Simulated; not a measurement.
# Sb4Pd2Nd2, PBE: a self-consistent calculation at fixed positions

Program: an electronic-structure code (development build), plane waves with its own PAW datasets. The cell is strained, with displaced atoms. It was generated, and needn't be a real material.

## Input

Lengths are in Å, energies in eV and positions fractional. Keys for the starting density, mixing and convergence are left out.

```yaml
crystal:
  lattice:
    - [4.364069, -0.030379, -0.044672]
    - [-0.030379, 4.30161, -0.070098]
    - [-0.097628, -0.153194, 10.161912]
  atoms:
    - { symbol: Sb, position: [0.766288, 0.268937, 0.508818] }
    - { symbol: Sb, position: [0.236333, 0.764975, 0.49887] }
    - { symbol: Pd, position: [0.750559, 0.260615, 0.995591] }
    - { symbol: Pd, position: [0.248184, 0.764835, 0.99754] }
    - { symbol: Nd, position: [0.226454, 0.250577, 0.249291] }
    - { symbol: Nd, position: [0.754345, 0.757468, 0.745096] }
    - { symbol: Sb, position: [0.248366, 0.248082, 0.647506] }
    - { symbol: Sb, position: [0.746855, 0.754137, 0.351396] }
kpoints:
  mp_grid: { grid: [4, 4, 2], shift: [0.0, 0.0, 0.5] }
magnetization:
  spin_polarized: false
scf:
  occupations: { method: fermi_dirac }
  lower_state_search: "off"
hamiltonian:
  pseudopotentials: { kind: paw }
  xc: pbe
basis:
  ecutwfc: 420
```

## Result

- Free energy: -54536.8200 eV per cell, -6817.1025 eV per atom (its zero depends on the PAW datasets)
- Energy extrapolated to zero smearing: -54536.2303 eV per cell
- Valence electrons: 124
- k-points at the start of the run: 16
- Spin: not polarised

Electrons near each atom are the smooth valence density's integral over a sphere (radii in Å: Sb 1.40, Pd 1.40, Nd 1.40). The spheres may overlap, only waves up to 11 Å⁻¹ are summed, and the values aren't ionic charges.

| Atom | Electrons |
|---|---|
| Sb 1 | 13.66 |
| Sb 2 | 13.66 |
| Pd 3 | 16.98 |
| Pd 4 | 16.98 |
| Nd 5 | 11.55 |
| Nd 6 | 11.59 |
| Sb 7 | 13.60 |
| Sb 8 | 13.51 |

Long-wave Fourier components of the smooth valence density, as its integral over the cell times exp(-iG·r), in electrons:

| h k l | d, Å | Re | Im |
|---|---|---|---|
| 0 0 1 | 10.156 | -10.9 | 1.37 |
| 0 0 2 | 5.078 | 27.4 | -0.63 |
| 1 0 0 | 4.363 | 3.92 | 0.11 |
| 0 1 0 | 4.300 | 0.94 | 0.01 |
| 1 0 -1 | 4.038 | -0.84 | 0.52 |
| 0 1 -1 | 4.005 | -0.29 | -0.56 |
| 1 0 1 | 3.980 | -2.64 | -0.97 |
| 0 1 1 | 3.915 | 1.18 | -0.09 |
| 0 0 3 | 3.385 | 25.2 | 3.31 |
| 1 0 -2 | 3.343 | 17.7 | 0.09 |
| 0 1 -2 | 3.334 | 18.4 | -0.27 |
| 1 0 2 | 3.277 | -16.0 | -0.64 |
| 0 1 2 | 3.232 | -18.6 | 0.20 |
| 1 -1 0 | 3.085 | -10.0 | -2.21 |

This state isn't known to be the ground state.
